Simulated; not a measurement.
# K2B2F8, r2SCAN: a self-consistent calculation at fixed positions

Program: an electronic-structure code (development build), plane waves with its own PAW datasets. The cell is a known structure type with other elements put in, then strained and with its atoms displaced. It was generated, and needn't be a real material.

## Input

Lengths are in Å, energies in eV and positions fractional. Keys for the starting density, mixing and convergence are left out.

```yaml
crystal:
  lattice:
    - [3.750446, 3.664388, -0.030128]
    - [3.543209, -3.438124, -0.066903]
    - [0.09639, -0.039886, -7.146692]
  atoms:
    - { symbol: K, position: [0.658281, 0.35997, 0.752726] }
    - { symbol: K, position: [0.337271, 0.657417, 0.248277] }
    - { symbol: B, position: [0.171784, 0.84761, 0.764173] }
    - { symbol: B, position: [0.83219, 0.146281, 0.257687] }
    - { symbol: F, position: [0.293948, 0.717218, 0.922657] }
    - { symbol: F, position: [0.68871, 0.294883, 0.406167] }
    - { symbol: F, position: [0.723839, 0.284049, 0.093891] }
    - { symbol: F, position: [0.2804, 0.706714, 0.583428] }
    - { symbol: F, position: [0.176561, 0.14838, 0.749468] }
    - { symbol: F, position: [0.823476, 0.855493, 0.243906] }
    - { symbol: F, position: [0.132002, 0.209839, 0.236059] }
    - { symbol: F, position: [0.841496, 0.816747, 0.75839] }
kpoints:
  mp_grid: { grid: [4, 4, 3], shift: [0.5, 0.5, 0.5] }
magnetization:
  spin_polarized: false
scf:
  occupations: { method: fermi_dirac }
  lower_state_search: "off"
hamiltonian:
  pseudopotentials: { kind: paw }
  xc: r2scan
basis:
  ecutwfc: 500
```

## Result

- Free energy: -9888.7496 eV per cell, -824.0625 eV per atom (its zero depends on the PAW datasets)
- Energy extrapolated to zero smearing: -9888.7496 eV per cell
- Valence electrons: 80
- k-points at the start of the run: 24
- Spin: not polarised

Electrons near each atom are the smooth valence density's integral over a sphere (radii in Å: K 1.40, B 1.15, F 0.96). The spheres may overlap, only waves up to 11 Å⁻¹ are summed, and the values aren't ionic charges.

| Atom | Electrons |
|---|---|
| K 1 | 7.87 |
| K 2 | 7.89 |
| B 3 | 3.98 |
| B 4 | 4.54 |
| F 5 | 6.82 |
| F 6 | 6.80 |
| F 7 | 6.83 |
| F 8 | 6.75 |
| F 9 | 6.78 |
| F 10 | 6.81 |
| F 11 | 6.75 |
| F 12 | 6.70 |

Long-wave Fourier components of the smooth valence density, as its integral over the cell times exp(-iG·r), in electrons:

| h k l | d, Å | Re | Im |
|---|---|---|---|
| 0 0 1 | 7.144 | 1.60 | -0.98 |
| 1 0 0 | 5.241 | 1.60 | 0.41 |
| 0 1 0 | 4.934 | -0.19 | 0.02 |
| 1 0 1 | 4.248 | 6.88 | -0.20 |
| 1 0 -1 | 4.205 | -4.43 | 0.84 |
| 0 1 1 | 4.112 | -5.64 | 0.71 |
| 0 1 -1 | 4.010 | 7.61 | -0.37 |
| 1 1 0 | 3.641 | 26.3 | 0.00 |
| 0 0 2 | 3.572 | -26.9 | -0.79 |
| 1 -1 0 | 3.546 | -3.19 | 1.28 |
| 1 1 1 | 3.280 | 1.65 | -2.48 |
| 1 1 -1 | 3.209 | -2.01 | -0.45 |
| 1 -1 -1 | 3.192 | -11.8 | -0.44 |
| 1 -1 1 | 3.161 | 12.0 | 3.20 |

This state isn't known to be the ground state.
